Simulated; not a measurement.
# O4Na2Cr2, PBE +U: a self-consistent calculation at fixed positions

Program: an electronic-structure code (development build), plane waves with its own PAW datasets. The cell is a known structure type with other elements put in, at an estimated volume. It was generated, and needn't be a real material.

## Input

Lengths are in Å, energies in eV and positions fractional. Keys for the starting density, mixing and convergence are left out.

```yaml
crystal:
  lattice:
    - [4.075459, 5.187339, 0.0]
    - [1.358961, -5.187339, 0.0]
    - [1.357141, -0.033194, 3.141255]
  atoms:
    - { symbol: O, position: [0.3275, 0.0975, 0.92] }
    - { symbol: O, position: [0.8275, 0.5975, 0.92] }
    - { symbol: O, position: [0.1725, 0.4025, 0.08] }
    - { symbol: O, position: [0.6725, 0.9025, 0.08] }
    - { symbol: Na, position: [0.25, 0.75, 0.5] }
    - { symbol: Na, position: [0.75, 0.25, 0.5] }
    - { symbol: Cr, position: [0.0, 0.0, 0.0], spin: 3.0 }
    - { symbol: Cr, position: [0.5, 0.5, 0.0], spin: -3.0 }
kpoints:
  mp_grid: { grid: [4, 5, 6], shift: [0.0, 0.0, 0.5] }
magnetization:
  spin_polarized: true
scf:
  occupations: { method: cold, width: 0.2131 }
hamiltonian:
  pseudopotentials: { kind: paw }
  xc: pbe
  hubbard:
    projectors: all-electron-ortho-atomic
    sites: [{ species: Cr, l: d, u_eff: 4.0 }]
    double_counting: amf
basis:
  ecutwfc: 420
```

## Result

- Free energy: -12003.1834 eV per cell, -1500.3979 eV per atom (its zero depends on the PAW datasets)
- Energy extrapolated to zero smearing: -12003.1834 eV per cell
- Valence electrons: 70
- k-points at the start of the run: 60
- Spin: collinear
- Total spin moment of the cell: about 0.0 μB

Electrons near each atom are the smooth valence density's integral over a sphere (radii in Å: O 0.95, Na 1.40, Cr 1.40). The spheres may overlap, only waves up to 11 Å⁻¹ are summed, and the values aren't ionic charges. The spin moments are the program's own, from other spheres that don't overlap.

| Atom | Electrons | Spin moment, μB |
|---|---|---|
| O 1 | 5.80 | 0.00 |
| O 2 | 5.80 | 0.00 |
| O 3 | 5.80 | 0.00 |
| O 4 | 5.80 | 0.00 |
| Na 5 | 8.57 | 0.00 |
| Na 6 | 8.57 | 0.00 |
| Cr 7 | 14.79 | 0.66 |
| Cr 8 | 14.79 | -0.66 |

Long-wave Fourier components of the smooth valence density, as its integral over the cell times exp(-iG·r), in electrons:

| h k l | d, Å | Re | Im |
|---|---|---|---|
| 1 -1 0 | 5.187 | 10.7 | 0.00 |
| 0 0 1 | 3.141 | 21.7 | 0.00 |
| 1 -1 -1 | 2.700 | 23.7 | 0.00 |
| 1 -1 1 | 2.675 | 39.4 | 0.00 |
| 2 -2 0 | 2.594 | 13.5 | 0.00 |
| 2 0 0 | 2.428 | -4.76 | 0.00 |
| 1 1 1 | 2.427 | -4.77 | 0.00 |
| 1 1 0 | 2.423 | 14.4 | 0.00 |
| 2 0 1 | 2.422 | 14.4 | 0.00 |
| 3 -1 0 | 2.027 | 33.7 | 0.00 |
| 0 2 1 | 2.027 | 33.6 | 0.00 |
| 0 2 0 | 2.019 | 6.90 | 0.00 |
| 3 -1 1 | 2.018 | 6.85 | 0.00 |
| 2 -2 -1 | 2.010 | -9.15 | 0.00 |

This state isn't known to be the ground state.
